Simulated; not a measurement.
# Hg2Ce2Cs2Se6, PBE: a self-consistent calculation at fixed positions

Program: an electronic-structure code (development build), plane waves with its own PAW datasets. The cell is strained, with displaced atoms. It was generated, and needn't be a real material.

## Input

Lengths are in Å, energies in eV and positions fractional. Keys for the starting density, mixing and convergence are left out.

```yaml
crystal:
  lattice:
    - [4.605215, -0.025982, -0.046222]
    - [2.349456, -7.52016, -0.074016]
    - [0.119644, -0.073079, -11.85934]
  atoms:
    - { symbol: Hg, position: [0.441054, 0.065815, 0.756333] }
    - { symbol: Hg, position: [0.519754, 0.907591, 0.254804] }
    - { symbol: Ce, position: [0.012698, 0.026344, 0.995261] }
    - { symbol: Ce, position: [0.02498, 0.00831, 0.491049] }
    - { symbol: Cs, position: [0.705437, 0.515655, 0.752989] }
    - { symbol: Cs, position: [0.300145, 0.47867, 0.248747] }
    - { symbol: Se, position: [0.372134, 0.250646, 0.947054] }
    - { symbol: Se, position: [0.686357, 0.75605, 0.438935] }
    - { symbol: Se, position: [0.625299, 0.743252, 0.04865] }
    - { symbol: Se, position: [0.345953, 0.24083, 0.546295] }
    - { symbol: Se, position: [0.098124, 0.861889, 0.762762] }
    - { symbol: Se, position: [0.934297, 0.131395, 0.266629] }
kpoints:
  mp_grid: { grid: [4, 3, 2], shift: [0.5, 0.0, 0.0] }
magnetization:
  spin_polarized: false
scf:
  occupations: { method: fermi_dirac }
  lower_state_search: "off"
hamiltonian:
  pseudopotentials: { kind: paw }
  xc: pbe
basis:
  ecutwfc: 420
```

## Result

- Free energy: -84947.6633 eV per cell, -7078.9719 eV per atom (its zero depends on the PAW datasets)
- Energy extrapolated to zero smearing: -84947.3273 eV per cell
- Valence electrons: 178
- k-points at the start of the run: 12
- Spin: not polarised

Electrons near each atom are the smooth valence density's integral over a sphere (radii in Å: Hg 1.40, Ce 1.40, Cs 1.40, Se 1.40). The spheres may overlap, only waves up to 11 Å⁻¹ are summed, and the values aren't ionic charges.

| Atom | Electrons |
|---|---|
| Hg 1 | 18.58 |
| Hg 2 | 18.60 |
| Ce 3 | 9.25 |
| Ce 4 | 9.29 |
| Cs 5 | 6.70 |
| Cs 6 | 6.69 |
| Se 7 | 15.06 |
| Se 8 | 15.06 |
| Se 9 | 14.91 |
| Se 10 | 15.01 |
| Se 11 | 15.03 |
| Se 12 | 15.03 |

Long-wave Fourier components of the smooth valence density, as its integral over the cell times exp(-iG·r), in electrons:

| h k l | d, Å | Re | Im |
|---|---|---|---|
| 0 0 1 | 11.857 | 0.25 | -1.26 |
| 0 1 0 | 7.506 | 57.9 | 0.73 |
| 0 1 1 | 6.379 | 10.1 | 1.94 |
| 0 1 -1 | 6.306 | -14.7 | 0.12 |
| 0 0 2 | 5.928 | -12.6 | 12.2 |
| 0 1 2 | 4.682 | -19.5 | 1.36 |
| 0 1 -2 | 4.624 | -19.1 | -12.1 |
| 1 1 0 | 4.416 | -31.2 | -9.95 |
| 1 0 0 | 4.388 | -27.3 | -6.69 |
| 1 1 1 | 4.170 | -11.5 | -2.04 |
| 1 0 1 | 4.136 | 18.1 | -2.59 |
| 1 1 -1 | 4.108 | 20.0 | -1.90 |
| 1 0 -1 | 4.095 | -30.0 | -0.98 |
| 0 0 3 | 3.952 | 1.44 | -1.98 |

This state isn't known to be the ground state.
